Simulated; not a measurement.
# Gd2Ga4, PBE: a self-consistent calculation at fixed positions

Program: an electronic-structure code (development build), plane waves with its own PAW datasets. The cell is strained, with displaced atoms. It was generated, and needn't be a real material.

## Input

Lengths are in Å, energies in eV and positions fractional. Keys for the starting density, mixing and convergence are left out.

```yaml
crystal:
  lattice:
    - [4.321452, -0.019858, -0.004991]
    - [-2.177924, 3.595108, -0.048568]
    - [-0.009779, -0.115525, 8.03201]
  atoms:
    - { symbol: Gd, position: [0.015057, 0.051105, 0.014889] }
    - { symbol: Gd, position: [0.955017, 0.007978, 0.503892] }
    - { symbol: Ga, position: [0.287772, 0.625072, 0.265882] }
    - { symbol: Ga, position: [0.405326, 0.711668, 0.747723] }
    - { symbol: Ga, position: [0.599, 0.296975, 0.224439] }
    - { symbol: Ga, position: [0.720152, 0.42079, 0.740961] }
kpoints:
  mp_grid: { grid: [5, 5, 3], shift: [0.5, 0.0, 0.0] }
magnetization:
  spin_polarized: true
scf:
  occupations: { method: fermi_dirac }
hamiltonian:
  pseudopotentials: { kind: paw }
  xc: pbe
basis:
  ecutwfc: 420
```

## Result

- Free energy: -33799.4613 eV per cell, -5633.2435 eV per atom (its zero depends on the PAW datasets)
- Energy extrapolated to zero smearing: -33799.4023 eV per cell
- Valence electrons: 88
- k-points at the start of the run: 38
- Spin: collinear
- Total spin moment of the cell: about 14.3 μB

Electrons near each atom are the smooth valence density's integral over a sphere (radii in Å: Gd 1.40, Ga 1.40). The spheres may overlap, only waves up to 11 Å⁻¹ are summed, and the values aren't ionic charges. The spin moments are the program's own, from other spheres that don't overlap.

| Atom | Electrons | Spin moment, μB |
|---|---|---|
| Gd 1 | 15.75 | 6.95 |
| Gd 2 | 15.73 | 6.97 |
| Ga 3 | 12.32 | -0.01 |
| Ga 4 | 12.32 | -0.01 |
| Ga 5 | 12.33 | -0.01 |
| Ga 6 | 12.32 | -0.01 |

Long-wave Fourier components of the smooth valence density, as its integral over the cell times exp(-iG·r), in electrons:

| h k l | d, Å | Re | Im |
|---|---|---|---|
| 0 0 1 | 8.030 | -0.20 | -0.93 |
| 0 0 2 | 4.015 | -15.4 | -5.77 |
| 1 -1 0 | 3.716 | 8.26 | 5.66 |
| 1 0 0 | 3.685 | 2.87 | 2.57 |
| 0 1 0 | 3.584 | 2.09 | -1.93 |
| 1 -1 1 | 3.389 | -0.04 | -2.10 |
| 1 0 -1 | 3.371 | 7.65 | -2.29 |
| 1 -1 -1 | 3.357 | 1.07 | -4.11 |
| 1 0 1 | 3.328 | -8.54 | -3.42 |
| 0 1 -1 | 3.308 | 7.57 | -3.10 |
| 0 1 1 | 3.238 | -7.20 | -6.85 |
| 1 -1 2 | 2.745 | 26.6 | 4.00 |
| 1 0 -2 | 2.738 | 31.7 | 1.62 |
| 0 1 -2 | 2.712 | 40.7 | -4.19 |

This state isn't known to be the ground state.
